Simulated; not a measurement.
# Al2O4H4, PBE: a self-consistent calculation at fixed positions

Program: an electronic-structure code (development build), plane waves with its own PAW datasets. The cell is a known structure type with other elements put in, at an estimated volume. It was generated, and needn't be a real material.

## Input

Lengths are in Å, energies in eV and positions fractional. Keys for the starting density, mixing and convergence are left out.

```yaml
crystal:
  lattice:
    - [5.063391, 0.0, 0.0]
    - [0.0, 4.490717, 0.0]
    - [0.0, 0.0, 3.077489]
  atoms:
    - { symbol: Al, position: [0.0, 0.0, 0.0] }
    - { symbol: Al, position: [0.5, 0.5, 0.5] }
    - { symbol: O, position: [0.353, 0.243, 0.0] }
    - { symbol: O, position: [0.647, 0.757, 0.0] }
    - { symbol: O, position: [0.853, 0.257, 0.5] }
    - { symbol: O, position: [0.147, 0.743, 0.5] }
    - { symbol: H, position: [0.5219, 0.0415, 0.0] }
    - { symbol: H, position: [0.4781, 0.9585, 0.0] }
    - { symbol: H, position: [0.0219, 0.4585, 0.5] }
    - { symbol: H, position: [0.9781, 0.5415, 0.5] }
kpoints:
  mp_grid: { grid: [4, 4, 6], shift: [0.5, 0.0, 0.0] }
magnetization:
  spin_polarized: false
scf:
  occupations: { method: gaussian, width: 0.0168 }
  lower_state_search: "off"
hamiltonian:
  pseudopotentials: { kind: paw }
  xc: pbe
basis:
  ecutwfc: 420
```

## Result

- Free energy: -3392.4177 eV per cell, -339.2418 eV per atom (its zero depends on the PAW datasets)
- Energy extrapolated to zero smearing: -3392.4177 eV per cell
- Valence electrons: 34
- k-points at the start of the run: 24
- Spin: not polarised

Electrons near each atom are the smooth valence density's integral over a sphere (radii in Å: Al 1.40, O 0.95, H 0.66). The spheres may overlap, only waves up to 11 Å⁻¹ are summed, and the values aren't ionic charges.

| Atom | Electrons |
|---|---|
| Al 1 | 2.52 |
| Al 2 | 2.52 |
| O 3 | 5.76 |
| O 4 | 5.76 |
| O 5 | 5.76 |
| O 6 | 5.76 |
| H 7 | 1.27 |
| H 8 | 1.27 |
| H 9 | 1.27 |
| H 10 | 1.27 |

Long-wave Fourier components of the smooth valence density, as its integral over the cell times exp(-iG·r), in electrons:

| h k l | d, Å | Re | Im |
|---|---|---|---|
| 1 1 0 | 3.360 | -1.82 | 0.00 |
| 1 -1 0 | 3.360 | -1.82 | 0.00 |
| 1 0 1 | 2.630 | -11.7 | 0.00 |
| 1 0 -1 | 2.630 | -11.7 | 0.00 |
| 0 1 1 | 2.539 | 3.10 | 0.00 |
| 0 1 -1 | 2.539 | 3.10 | 0.00 |
| 2 0 0 | 2.532 | -1.88 | 0.00 |
| 1 1 1 | 2.269 | -11.2 | 0.00 |
| 1 1 -1 | 2.269 | -11.2 | 0.00 |
| 1 -1 1 | 2.269 | 11.2 | 0.00 |
| 1 -1 -1 | 2.269 | 11.2 | 0.00 |
| 0 2 0 | 2.245 | -12.1 | 0.00 |
| 2 1 0 | 2.205 | 13.1 | 0.00 |
| 2 -1 0 | 2.205 | -13.1 | 0.00 |

This state isn't known to be the ground state.
